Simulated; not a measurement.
# Cd2Au2S3Cs2, PBE: a self-consistent calculation at fixed positions

Program: an electronic-structure code (development build), plane waves with its own PAW datasets. The cell is a crystal's, with a point defect. It was generated, and needn't be a real material.

## Input

Lengths are in Å, energies in eV and positions fractional. Keys for the starting density, mixing and convergence are left out.

```yaml
crystal:
  lattice:
    - [6.607451, 0.001342, -0.00138]
    - [3.302293, -7.054417, -0.000991]
    - [0.001266, -0.000258, -6.059518]
  atoms:
    - { symbol: Cd, position: [0.741164, 0.018709, 0.505606] }
    - { symbol: Cd, position: [0.211338, 0.010196, 0.524198] }
    - { symbol: Au, position: [0.507407, 0.988575, 0.986543] }
    - { symbol: Au, position: [0.005632, 0.975385, 0.011242] }
    - { symbol: S, position: [0.636922, 0.758384, 0.703167] }
    - { symbol: S, position: [0.906196, 0.187431, 0.684015] }
    - { symbol: S, position: [0.101005, 0.805593, 0.280592] }
    - { symbol: Cs, position: [0.251321, 0.528651, 0.808667] }
    - { symbol: Cs, position: [0.775493, 0.477288, 0.23346] }
kpoints:
  mp_grid: { grid: [3, 3, 3], shift: [0.0, 0.0, 0.0] }
magnetization:
  spin_polarized: false
scf:
  occupations: { method: fermi_dirac }
  lower_state_search: "off"
hamiltonian:
  pseudopotentials: { kind: paw }
  xc: pbe
basis:
  ecutwfc: 420
```

## Result

- Free energy: -56857.4548 eV per cell, -6317.4950 eV per atom (its zero depends on the PAW datasets)
- Energy extrapolated to zero smearing: -56857.4527 eV per cell
- Valence electrons: 114
- k-points at the start of the run: 14
- Spin: not polarised

Electrons near each atom are the smooth valence density's integral over a sphere (radii in Å: Cd 1.40, Au 1.40, S 1.32, Cs 1.40). The spheres may overlap, only waves up to 11 Å⁻¹ are summed, and the values aren't ionic charges.

| Atom | Electrons |
|---|---|
| Cd 1 | 18.78 |
| Cd 2 | 18.95 |
| Au 3 | 17.74 |
| Au 4 | 18.16 |
| S 5 | 5.29 |
| S 6 | 5.67 |
| S 7 | 5.83 |
| Cs 8 | 6.68 |
| Cs 9 | 6.68 |

Long-wave Fourier components of the smooth valence density, as its integral over the cell times exp(-iG·r), in electrons:

| h k l | d, Å | Re | Im |
|---|---|---|---|
| 0 1 0 | 7.055 | 61.1 | 6.21 |
| 0 0 1 | 6.059 | -3.39 | 7.51 |
| 1 0 0 | 5.985 | 8.94 | 4.21 |
| 1 1 0 | 5.983 | 9.37 | -1.34 |
| 0 1 1 | 4.597 | -3.79 | 10.0 |
| 0 1 -1 | 4.597 | -7.93 | 2.44 |
| 1 0 1 | 4.259 | -0.34 | -8.29 |
| 1 1 1 | 4.258 | -5.51 | -0.66 |
| 1 0 -1 | 4.257 | -7.89 | 1.99 |
| 1 1 -1 | 4.256 | -3.93 | 7.55 |
| 1 -1 0 | 3.833 | 0.57 | 2.13 |
| 1 2 0 | 3.831 | 2.35 | -0.39 |
| 0 2 0 | 3.527 | 53.8 | 0.27 |
| 2 1 0 | 3.304 | 14.2 | -7.07 |

This state isn't known to be the ground state.
